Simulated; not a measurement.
# AsRh2Sn2, a composed functional: a self-consistent calculation at fixed positions

Program: an electronic-structure code (development build), plane waves with its own PAW datasets. The cell is a known structure type with other elements put in, at an estimated volume. It was generated, and needn't be a real material.

## Input

Lengths are in Å, energies in eV and positions fractional. Keys for the starting density, mixing and convergence are left out.

```yaml
crystal:
  lattice:
    - [0.0, 4.22901, 0.0]
    - [4.22901, 0.0, 0.0]
    - [2.114505, 2.114505, -5.220676]
  atoms:
    - { symbol: As, position: [0.0, 0.0, 0.0] }
    - { symbol: Rh, position: [0.75, 0.25, 0.5] }
    - { symbol: Rh, position: [0.25, 0.75, 0.5] }
    - { symbol: Sn, position: [0.38, 0.38, 0.24] }
    - { symbol: Sn, position: [0.62, 0.62, 0.76] }
kpoints:
  mp_grid: { grid: [5, 5, 4], shift: [0.5, 0.5, 0.5] }
magnetization:
  spin_polarized: false
scf:
  occupations: { method: gaussian, width: 0.1436 }
  lower_state_search: "off"
hamiltonian:
  pseudopotentials: { kind: paw }
  xc:
    exchange: { pbe: { weight: 1.0, kappa: 1.069, mu: 0.1646 } }
    correlation: lda
basis:
  ecutwfc: 420
```

## Result

- Free energy: -29766.6700 eV per cell, -5953.3340 eV per atom (its zero depends on the PAW datasets)
- Energy extrapolated to zero smearing: -29766.6486 eV per cell
- Valence electrons: 77
- k-points at the start of the run: 30
- Spin: not polarised

Electrons near each atom are the smooth valence density's integral over a sphere (radii in Å: As 1.40, Rh 1.40, Sn 1.40). The spheres may overlap, only waves up to 11 Å⁻¹ are summed, and the values aren't ionic charges.

| Atom | Electrons |
|---|---|
| As 1 | 13.70 |
| Rh 2 | 16.53 |
| Rh 3 | 16.53 |
| Sn 4 | 12.75 |
| Sn 5 | 12.75 |

Long-wave Fourier components of the smooth valence density, as its integral over the cell times exp(-iG·r), in electrons:

| h k l | d, Å | Re | Im |
|---|---|---|---|
| 0 0 1 | 5.221 | -14.7 | 0.00 |
| 0 1 0 | 3.920 | -2.86 | 0.00 |
| 0 1 1 | 3.920 | -2.86 | 0.00 |
| 1 0 0 | 3.920 | -2.86 | 0.00 |
| 1 0 1 | 3.920 | -2.86 | 0.00 |
| 1 1 1 | 2.990 | 4.75 | 0.00 |
| 1 -1 0 | 2.990 | 4.73 | 0.00 |
| 0 1 2 | 2.687 | 18.7 | 0.00 |
| 0 1 -1 | 2.687 | 18.7 | 0.00 |
| 1 0 2 | 2.687 | 18.7 | 0.00 |
| 1 0 -1 | 2.687 | 18.7 | 0.00 |
| 0 0 2 | 2.610 | 13.9 | 0.00 |
| 1 1 0 | 2.595 | 28.7 | 0.00 |
| 1 1 2 | 2.595 | 28.7 | 0.00 |

This state isn't known to be the ground state.
